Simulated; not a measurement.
# GdNi5, a composed functional: a self-consistent calculation at fixed positions

Program: an electronic-structure code (development build), plane waves with its own PAW datasets. The cell is a known structure type with other elements put in, at an estimated volume. It was generated, and needn't be a real material.

## Input

Lengths are in Å, energies in eV and positions fractional. Keys for the starting density, mixing and convergence are left out.

```yaml
crystal:
  lattice:
    - [0.0, 3.436421, 3.436421]
    - [3.436421, 0.0, 3.436421]
    - [3.436421, 3.436421, 0.0]
  atoms:
    - { symbol: Gd, position: [0.0, 0.0, 0.0] }
    - { symbol: Ni, position: [0.625, 0.625, 0.625] }
    - { symbol: Ni, position: [0.125, 0.625, 0.625] }
    - { symbol: Ni, position: [0.625, 0.625, 0.125] }
    - { symbol: Ni, position: [0.625, 0.125, 0.625] }
    - { symbol: Ni, position: [0.25, 0.25, 0.25] }
kpoints:
  mp_grid: { grid: [5, 5, 5], shift: [0.0, 0.0, 0.0] }
magnetization:
  spin_polarized: false
scf:
  occupations: { method: fermi_dirac, width: 0.0473 }
  lower_state_search: standard
hamiltonian:
  pseudopotentials: { kind: paw }
  xc: { exchange: r2scan, correlation: pbesol }
basis:
  ecutwfc: 500
```

## Result

- Free energy: -38598.2037 eV per cell, -6433.0339 eV per atom (its zero depends on the PAW datasets)
- Energy extrapolated to zero smearing: -38598.1399 eV per cell
- Valence electrons: 108
- k-points at the start of the run: 63 (the crystal's symmetry wasn't imposed)
- Spin: not polarised

Electrons near each atom are the smooth valence density's integral over a sphere (radii in Å: Gd 1.40, Ni 1.38). The spheres may overlap, only waves up to 11 Å⁻¹ are summed, and the values aren't ionic charges.

| Atom | Electrons |
|---|---|
| Gd 1 | 15.97 |
| Ni 2 | 17.94 |
| Ni 3 | 17.94 |
| Ni 4 | 17.94 |
| Ni 5 | 17.94 |
| Ni 6 | 17.35 |

Long-wave Fourier components of the smooth valence density, as its integral over the cell times exp(-iG·r), in electrons:

| h k l | d, Å | Re | Im |
|---|---|---|---|
| 0 1 0 | 3.968 | -8.66 | 6.30 |
| 1 0 0 | 3.968 | -8.66 | 6.30 |
| 0 0 1 | 3.968 | -8.66 | 6.30 |
| 1 1 1 | 3.968 | -8.66 | -6.30 |
| 0 1 1 | 3.436 | -2.80 | 0.00 |
| 1 0 1 | 3.436 | -2.80 | 0.00 |
| 1 1 0 | 3.436 | -2.80 | 0.00 |
| 1 -1 0 | 2.430 | 20.6 | 0.00 |
| 0 1 -1 | 2.430 | 20.6 | 0.00 |
| 1 0 -1 | 2.430 | 20.6 | 0.00 |
| 1 1 2 | 2.430 | 20.6 | 0.00 |
| 1 2 1 | 2.430 | 20.6 | 0.00 |
| 2 1 1 | 2.430 | 20.6 | 0.00 |
| 0 1 2 | 2.072 | 22.2 | 26.1 |

This state isn't known to be the ground state.
